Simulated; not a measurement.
# F4Ca4Sn4, r2SCAN: a self-consistent calculation at fixed positions

Program: an electronic-structure code (development build), plane waves with its own PAW datasets. The cell is a known structure type with other elements put in, at an estimated volume. It was generated, and needn't be a real material.

## Input

Lengths are in Å, energies in eV and positions fractional. Keys for the starting density, mixing and convergence are left out.

```yaml
crystal:
  lattice:
    - [6.140975, 0.0, 0.0]
    - [0.0, 4.37567, 0.0]
    - [0.0, 0.0, 10.160777]
  atoms:
    - { symbol: F, position: [0.4027, 0.25, 0.5195] }
    - { symbol: F, position: [0.0973, 0.75, 0.0195] }
    - { symbol: F, position: [0.9027, 0.25, 0.9805] }
    - { symbol: F, position: [0.5973, 0.75, 0.4805] }
    - { symbol: Ca, position: [0.3947, 0.25, 0.8638] }
    - { symbol: Ca, position: [0.1053, 0.75, 0.3638] }
    - { symbol: Ca, position: [0.8947, 0.25, 0.6362] }
    - { symbol: Ca, position: [0.6053, 0.75, 0.1362] }
    - { symbol: Sn, position: [0.2122, 0.25, 0.0861] }
    - { symbol: Sn, position: [0.2878, 0.75, 0.5861] }
    - { symbol: Sn, position: [0.7122, 0.25, 0.4139] }
    - { symbol: Sn, position: [0.7878, 0.75, 0.9139] }
kpoints:
  mp_grid: { grid: [3, 4, 2], shift: [0.0, 0.5, 0.5] }
magnetization:
  spin_polarized: false
scf:
  occupations: { method: fermi_dirac }
  lower_state_search: "off"
hamiltonian:
  pseudopotentials: { kind: paw }
  xc: r2scan
basis:
  ecutwfc: 500
```

## Result

- Free energy: -34676.2555 eV per cell, -2889.6880 eV per atom (its zero depends on the PAW datasets)
- Energy extrapolated to zero smearing: -34676.1216 eV per cell
- Valence electrons: 124
- k-points at the start of the run: 4
- Spin: not polarised

Electrons near each atom are the smooth valence density's integral over a sphere (radii in Å: F 0.96, Ca 1.40, Sn 1.40). The spheres may overlap, only waves up to 11 Å⁻¹ are summed, and the values aren't ionic charges.

| Atom | Electrons |
|---|---|
| F 1 | 6.73 |
| F 2 | 6.73 |
| F 3 | 6.73 |
| F 4 | 6.73 |
| Ca 5 | 8.56 |
| Ca 6 | 8.56 |
| Ca 7 | 8.56 |
| Ca 8 | 8.56 |
| Sn 9 | 12.32 |
| Sn 10 | 12.32 |
| Sn 11 | 12.32 |
| Sn 12 | 12.32 |

Long-wave Fourier components of the smooth valence density, as its integral over the cell times exp(-iG·r), in electrons:

| h k l | d, Å | Re | Im |
|---|---|---|---|
| 1 0 1 | 5.256 | 13.7 | 0.00 |
| 1 0 -1 | 5.256 | 13.7 | 0.00 |
| 0 0 2 | 5.080 | 41.6 | 0.00 |
| 0 1 1 | 4.019 | 2.54 | 0.00 |
| 0 1 -1 | 4.019 | -2.54 | 0.00 |
| 1 0 2 | 3.914 | -21.1 | 0.00 |
| 1 0 -2 | 3.914 | 21.1 | 0.00 |
| 1 1 1 | 3.363 | -26.6 | 0.00 |
| 1 1 -1 | 3.363 | -26.6 | 0.00 |
| 1 -1 1 | 3.363 | 26.6 | 0.00 |
| 1 -1 -1 | 3.363 | 26.6 | 0.00 |
| 2 0 0 | 3.071 | -16.6 | 0.00 |
| 1 0 3 | 2.966 | 30.2 | 0.00 |
| 1 0 -3 | 2.966 | 30.2 | 0.00 |

This state isn't known to be the ground state.
